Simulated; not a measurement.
# Yb3SnO, a composed functional: a self-consistent calculation at fixed positions

Program: an electronic-structure code (development build), plane waves with its own PAW datasets. The cell is a known structure type with other elements put in, then strained and with its atoms displaced. It was generated, and needn't be a real material.

## Input

Lengths are in Å, energies in eV and positions fractional. Keys for the starting density, mixing and convergence are left out.

```yaml
crystal:
  lattice:
    - [4.721906, 0.08429, -0.01535]
    - [0.08429, 4.724661, -0.024307]
    - [-0.01535, -0.024307, 4.689904]
  atoms:
    - { symbol: Yb, position: [0.503953, 0.998505, 0.995936], spin: -1.0 }
    - { symbol: Yb, position: [0.004501, 0.502885, 0.998752], spin: 1.0 }
    - { symbol: Yb, position: [0.991203, 0.988454, 0.503835], spin: 1.0 }
    - { symbol: Sn, position: [0.498811, 0.499471, 0.501303] }
    - { symbol: O, position: [0.003439, 0.990155, 0.007469] }
kpoints:
  mp_grid: { grid: [2, 2, 2], shift: [0, 0, 0] }
magnetization:
  spin_polarized: true
scf:
  occupations: { method: fermi_dirac }
hamiltonian:
  pseudopotentials: { kind: paw }
  xc:
    exchange: pbe
    correlation: pbe
    exx: { coeff: 0.41, omega: 0.198 }
basis:
  ecutwfc: 420
```

## Result

The hybrid ran on the mesh above. Its free energy and density were then corrected to a 4×4×4 mesh, by adding the change that a PBE run showed between the two meshes.

- Free energy: -47983.2829 eV per cell, -9596.6566 eV per atom (its zero depends on the PAW datasets)
- Valence electrons: 92
- k-points at the start of the run: 8
- Spin: collinear
- Total spin moment of the cell: about -0.2 μB

Electrons near each atom are the smooth valence density's integral over a sphere (radii in Å: Yb 1.40, Sn 1.40, O 0.95). The spheres may overlap, only waves up to 11 Å⁻¹ are summed, and the values aren't ionic charges. The spin moments are the program's own, from other spheres that don't overlap.

| Atom | Electrons | Spin moment, μB |
|---|---|---|
| Yb 1 | 22.25 | -0.01 |
| Yb 2 | 22.26 | -0.01 |
| Yb 3 | 22.27 | -0.01 |
| Sn 4 | 12.43 | -0.11 |
| O 5 | 5.79 | -0.01 |

Long-wave Fourier components of the smooth valence density, as its integral over the cell times exp(-iG·r), in electrons:

| h k l | d, Å | Re | Im |
|---|---|---|---|
| 0 1 0 | 4.722 | 14.3 | 2.33 |
| 1 0 0 | 4.720 | 14.4 | 0.85 |
| 0 0 1 | 4.690 | 14.4 | 1.00 |
| 1 1 0 | 3.399 | -3.83 | 3.64 |
| 0 1 -1 | 3.345 | -3.69 | -0.88 |
| 1 0 -1 | 3.337 | -3.70 | -0.87 |
| 1 0 1 | 3.316 | -3.78 | -1.25 |
| 0 1 1 | 3.311 | -3.79 | -0.04 |
| 1 -1 0 | 3.280 | -3.86 | 0.11 |
| 1 1 -1 | 2.768 | -50.3 | -0.65 |
| 1 1 1 | 2.737 | -50.1 | -1.21 |
| 1 -1 1 | 2.691 | -49.6 | 0.28 |
| 1 -1 -1 | 2.684 | -49.5 | 0.84 |
| 0 2 0 | 2.361 | 52.3 | 2.33 |

This state isn't known to be the ground state.
